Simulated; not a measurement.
# Cd3Lu, PBE: a self-consistent calculation at fixed positions

Program: an electronic-structure code (development build), plane waves with its own PAW datasets. The cell is a known structure type with other elements put in, at an estimated volume. It was generated, and needn't be a real material.

## Input

Lengths are in Å, energies in eV and positions fractional. Keys for the starting density, mixing and convergence are left out.

```yaml
crystal:
  lattice:
    - [4.35936, 0.0, 0.0]
    - [0.0, 4.35936, 0.0]
    - [0.0, 0.0, 4.35936]
  atoms:
    - { symbol: Cd, position: [0.0, 0.5, 0.5] }
    - { symbol: Cd, position: [0.5, 0.0, 0.5] }
    - { symbol: Cd, position: [0.5, 0.5, 0.0] }
    - { symbol: Lu, position: [0.0, 0.0, 0.0] }
kpoints:
  mp_grid: { grid: [4, 4, 4], shift: [0.0, 0.0, 0.0] }
magnetization:
  spin_polarized: false
scf:
  occupations: { method: gaussian, width: 0.0739 }
  lower_state_search: "off"
hamiltonian:
  pseudopotentials: { kind: paw }
  xc: pbe
basis:
  ecutwfc: 420
```

## Result

- Free energy: -39496.1355 eV per cell, -9874.0339 eV per atom (its zero depends on the PAW datasets)
- Energy extrapolated to zero smearing: -39496.1306 eV per cell
- Valence electrons: 85
- k-points at the start of the run: 10
- Spin: not polarised

Electrons near each atom are the smooth valence density's integral over a sphere (radii in Å: Cd 1.40, Lu 1.40). The spheres may overlap, only waves up to 11 Å⁻¹ are summed, and the values aren't ionic charges.

| Atom | Electrons |
|---|---|
| Cd 1 | 18.88 |
| Cd 2 | 18.88 |
| Cd 3 | 18.88 |
| Lu 4 | 22.92 |

Long-wave Fourier components of the smooth valence density, as its integral over the cell times exp(-iG·r), in electrons:

| h k l | d, Å | Re | Im |
|---|---|---|---|
| 0 0 1 | 4.359 | 4.11 | 0.00 |
| 0 1 0 | 4.359 | 4.11 | 0.00 |
| 1 0 0 | 4.359 | 4.11 | 0.00 |
| 0 1 1 | 3.083 | 3.67 | 0.00 |
| 0 1 -1 | 3.083 | 3.67 | 0.00 |
| 1 0 1 | 3.083 | 3.67 | 0.00 |
| 1 0 -1 | 3.083 | 3.67 | 0.00 |
| 1 1 0 | 3.083 | 3.67 | 0.00 |
| 1 -1 0 | 3.083 | 3.67 | 0.00 |
| 1 1 1 | 2.517 | 50.4 | 0.00 |
| 1 1 -1 | 2.517 | 50.4 | 0.00 |
| 1 -1 1 | 2.517 | 50.4 | 0.00 |
| 1 -1 -1 | 2.517 | 50.4 | 0.00 |
| 0 0 2 | 2.180 | 44.1 | 0.00 |

This state isn't known to be the ground state.
